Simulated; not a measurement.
# O2K2Se, PBE: a self-consistent calculation at fixed positions

Program: an electronic-structure code (development build), plane waves with its own PAW datasets. The cell is a known structure type with other elements put in, then strained and with its atoms displaced. It was generated, and needn't be a real material.

## Input

Lengths are in Å, energies in eV and positions fractional. Keys for the starting density, mixing and convergence are left out.

```yaml
crystal:
  lattice:
    - [-0.18698, 4.149883, -0.043082]
    - [4.295337, -0.18698, 0.06983]
    - [1.943669, 2.049631, -6.20346]
  atoms:
    - { symbol: O, position: [0.240148, 0.759713, 0.501053] }
    - { symbol: O, position: [0.745985, 0.242341, 0.489895] }
    - { symbol: K, position: [0.339923, 0.352714, 0.318122] }
    - { symbol: K, position: [0.657628, 0.645638, 0.679149] }
    - { symbol: Se, position: [0.000933, 0.998757, 0.996195] }
kpoints:
  mp_grid: { grid: [5, 5, 3], shift: [0.0, 0.5, 0.0] }
magnetization:
  spin_polarized: false
scf:
  occupations: { method: methfessel_paxton, width: 0.2352 }
  lower_state_search: "off"
hamiltonian:
  pseudopotentials: { kind: paw }
  xc: pbe
basis:
  ecutwfc: 420
```

## Result

- Free energy: -9673.1894 eV per cell, -1934.6379 eV per atom (its zero depends on the PAW datasets)
- Energy extrapolated to zero smearing: -9673.1806 eV per cell
- Valence electrons: 46
- k-points at the start of the run: 38
- Spin: not polarised

Electrons near each atom are the smooth valence density's integral over a sphere (radii in Å: O 0.95, K 1.40, Se 1.40). The spheres may overlap, only waves up to 11 Å⁻¹ are summed, and the values aren't ionic charges.

| Atom | Electrons |
|---|---|
| O 1 | 5.35 |
| O 2 | 5.35 |
| K 3 | 8.05 |
| K 4 | 8.03 |
| Se 5 | 14.54 |

Long-wave Fourier components of the smooth valence density, as its integral over the cell times exp(-iG·r), in electrons:

| h k l | d, Å | Re | Im |
|---|---|---|---|
| 0 0 1 | 6.213 | -3.45 | -0.04 |
| 0 1 0 | 4.089 | 5.55 | 0.05 |
| 0 1 1 | 4.007 | 5.80 | 0.30 |
| 1 0 1 | 3.948 | 6.02 | 0.13 |
| 1 0 0 | 3.903 | 5.89 | -0.12 |
| 1 -1 0 | 3.115 | 12.5 | -0.57 |
| 0 0 2 | 3.107 | 13.2 | 0.93 |
| 0 1 -1 | 3.027 | 20.7 | -0.20 |
| 1 0 2 | 2.956 | 20.2 | 0.66 |
| 0 1 2 | 2.929 | 21.7 | 0.87 |
| 1 0 -1 | 2.900 | 19.9 | -0.33 |
| 1 1 1 | 2.852 | 11.4 | -0.08 |
| 1 -1 1 | 2.828 | 15.4 | 0.73 |
| 1 -1 -1 | 2.743 | 13.8 | -0.18 |

This state isn't known to be the ground state.
